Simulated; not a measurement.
# Ba2Bi2O6, PBE: a self-consistent calculation at fixed positions

Program: an electronic-structure code (development build), plane waves with its own PAW datasets. The cell matches entry 2100572 of the Crystallography Open Database, at 1.041 times its volume per atom.

## Input

Lengths are in Å, energies in eV and positions fractional. Keys for the starting density, mixing and convergence are left out.

```yaml
crystal:
  lattice:
    - [0.0, 4.447123, 4.447123]
    - [4.447123, 0.0, 4.447123]
    - [4.447123, 4.447123, 0.0]
  atoms:
    - { symbol: Ba, position: [0.25, 0.25, 0.25] }
    - { symbol: Ba, position: [0.75, 0.75, 0.75] }
    - { symbol: Bi, position: [0.0, 0.0, 0.0] }
    - { symbol: Bi, position: [0.5, 0.5, 0.5] }
    - { symbol: O, position: [0.7393, 0.2607, 0.2607] }
    - { symbol: O, position: [0.2607, 0.7393, 0.2607] }
    - { symbol: O, position: [0.2607, 0.7393, 0.7393] }
    - { symbol: O, position: [0.7393, 0.2607, 0.7393] }
    - { symbol: O, position: [0.2607, 0.2607, 0.7393] }
    - { symbol: O, position: [0.7393, 0.7393, 0.2607] }
kpoints:
  mp_grid: { grid: [4, 4, 4], shift: [0.0, 0.0, 0.0] }
magnetization:
  spin_polarized: false
scf:
  occupations: { method: fermi_dirac }
  lower_state_search: "off"
hamiltonian:
  pseudopotentials: { kind: paw }
  xc: pbe
basis:
  ecutwfc: 420
```

## Result

- Free energy: -40099.7231 eV per cell, -4009.9723 eV per atom (its zero depends on the PAW datasets)
- Energy extrapolated to zero smearing: -40099.7107 eV per cell
- Valence electrons: 86
- k-points at the start of the run: 8
- Spin: not polarised

Electrons near each atom are the smooth valence density's integral over a sphere (radii in Å: Ba 1.40, Bi 1.40, O 0.95). The spheres may overlap, only waves up to 11 Å⁻¹ are summed, and the values aren't ionic charges.

| Atom | Electrons |
|---|---|
| Ba 1 | 7.28 |
| Ba 2 | 7.28 |
| Bi 3 | 12.68 |
| Bi 4 | 13.08 |
| O 5 | 5.61 |
| O 6 | 5.61 |
| O 7 | 5.61 |
| O 8 | 5.61 |
| O 9 | 5.61 |
| O 10 | 5.61 |

Long-wave Fourier components of the smooth valence density, as the integral over the cell of the density times exp(-iG·r), in electrons:

| h k l | d, Å | Re | Im |
|---|---|---|---|
| 0 0 1 | 5.135 | -2.22 | 0.00 |
| 0 1 0 | 5.135 | -2.22 | 0.00 |
| 1 0 0 | 5.135 | -2.22 | 0.00 |
| 1 1 1 | 5.135 | -2.22 | 0.00 |
| 0 1 1 | 4.447 | 20.6 | 0.00 |
| 1 0 1 | 4.447 | 20.6 | 0.00 |
| 1 1 0 | 4.447 | 20.6 | 0.00 |
| 0 1 -1 | 3.145 | 14.5 | 0.00 |
| 1 0 -1 | 3.145 | 14.5 | 0.00 |
| 1 1 2 | 3.145 | 14.5 | 0.00 |
| 1 2 1 | 3.145 | 14.5 | 0.00 |
| 1 -1 0 | 3.145 | 14.5 | 0.00 |
| 2 1 1 | 3.145 | 14.5 | 0.00 |
| 0 1 2 | 2.682 | 0.60 | 0.00 |

This state isn't known to be the ground state.
